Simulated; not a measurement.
# H8Fe2Co4, PBE +U: a self-consistent calculation at fixed positions

Program: an electronic-structure code (development build), plane waves with its own PAW datasets. The cell is a known structure type with other elements put in, at an estimated volume. It was generated, and needn't be a real material.

## Input

Lengths are in Å, energies in eV and positions fractional. Keys for the starting density, mixing and convergence are left out.

```yaml
crystal:
  lattice:
    - [3.09131828, 3.05134374, 0.0]
    - [3.09131828, -3.05134374, 0.0]
    - [0.3540354, 0.0, -6.27353828]
  atoms:
    - { symbol: H, position: [0.272, 0.272, 0.513], spin: 0.0 }
    - { symbol: H, position: [0.728, 0.728, 0.487], spin: 0.0 }
    - { symbol: Fe, position: [0.0, 0.0, 0.0], spin: 4.0 }
    - { symbol: H, position: [0.253, 0.253, 0.881], spin: 0.0 }
    - { symbol: H, position: [0.747, 0.747, 0.119], spin: 0.0 }
    - { symbol: H, position: [0.42, 0.42, 0.284], spin: 0.0 }
    - { symbol: H, position: [0.58, 0.58, 0.716], spin: 0.0 }
    - { symbol: H, position: [0.223, 0.777, 0.0], spin: 0.0 }
    - { symbol: H, position: [0.777, 0.223, 0.0], spin: 0.0 }
    - { symbol: Fe, position: [0.5, 0.5, 0.5], spin: 4.0 }
    - { symbol: Co, position: [0.57, 0.02, 0.755], spin: 3.0 }
    - { symbol: Co, position: [0.98, 0.43, 0.245], spin: 3.0 }
    - { symbol: Co, position: [0.43, 0.98, 0.245], spin: 3.0 }
    - { symbol: Co, position: [0.02, 0.57, 0.755], spin: 3.0 }
  symmetry: { detect: false, time_reversal: true }
kpoints:
  mp_grid: { grid: [4, 4, 3], shift: [0.0, 0.0, 0.5] }
magnetization:
  spin_polarized: true
scf:
  occupations: { method: fermi_dirac }
  lower_state_search: "off"
hamiltonian:
  pseudopotentials: { kind: paw }
  xc: pbe
  hubbard:
    projectors: all-electron-ortho-atomic
    sites: [{ species: Co, l: d, u: 4.93, j: 0.93 }]
basis:
  ecutwfc: 420
```

## Result

- Free energy: -29578.5590 eV per cell, -2112.7542 eV per atom (its zero depends on the PAW datasets)
- Energy extrapolated to zero smearing: -29578.4806 eV per cell
- Valence electrons: 108
- k-points at the start of the run: 26
- Spin: collinear
- Total spin moment of the cell: about 11.6 μB

Electrons near each atom are the smooth valence density's integral over a sphere (radii in Å: H 0.66, Fe 1.40, Co 1.39). The spheres may overlap, only waves up to 11 Å⁻¹ are summed, and the values aren't ionic charges. The spin moments are the program's own, from other spheres that don't overlap.

| Atom | Electrons | Spin moment, μB |
|---|---|---|
| H 1 | 0.75 | -0.01 |
| H 2 | 0.75 | -0.01 |
| Fe 3 | 16.67 | 1.25 |
| H 4 | 0.67 | -0.02 |
| H 5 | 0.67 | -0.02 |
| H 6 | 0.75 | -0.02 |
| H 7 | 0.75 | -0.02 |
| H 8 | 0.81 | 0.00 |
| H 9 | 0.81 | 0.00 |
| Fe 10 | 16.82 | 1.16 |
| Co 11 | 16.30 | 1.79 |
| Co 12 | 16.28 | 1.84 |
| Co 13 | 16.30 | 1.79 |
| Co 14 | 16.28 | 1.84 |

Long-wave Fourier components of the smooth valence density, as its integral over the cell times exp(-iG·r), in electrons:

| h k l | d, Å | Re | Im |
|---|---|---|---|
| 0 0 1 | 6.274 | 2.95 | 0.00 |
| 0 1 0 | 4.340 | 1.14 | 0.00 |
| 1 0 0 | 4.340 | 1.08 | 0.00 |
| 0 1 1 | 3.637 | 18.3 | 0.00 |
| 1 0 1 | 3.637 | 18.3 | 0.00 |
| 0 1 -1 | 3.505 | 33.2 | 0.00 |
| 1 0 -1 | 3.505 | 33.2 | 0.00 |
| 0 0 2 | 3.137 | -26.0 | 0.00 |
| 1 1 0 | 3.086 | -20.2 | 0.00 |
| 1 -1 0 | 3.051 | -22.3 | 0.00 |
| 1 1 1 | 2.833 | -24.9 | 0.00 |
| 1 -1 1 | 2.744 | -3.33 | 0.00 |
| 1 -1 -1 | 2.744 | -3.27 | 0.00 |
| 1 1 -1 | 2.710 | 24.6 | 0.00 |

This state isn't known to be the ground state.
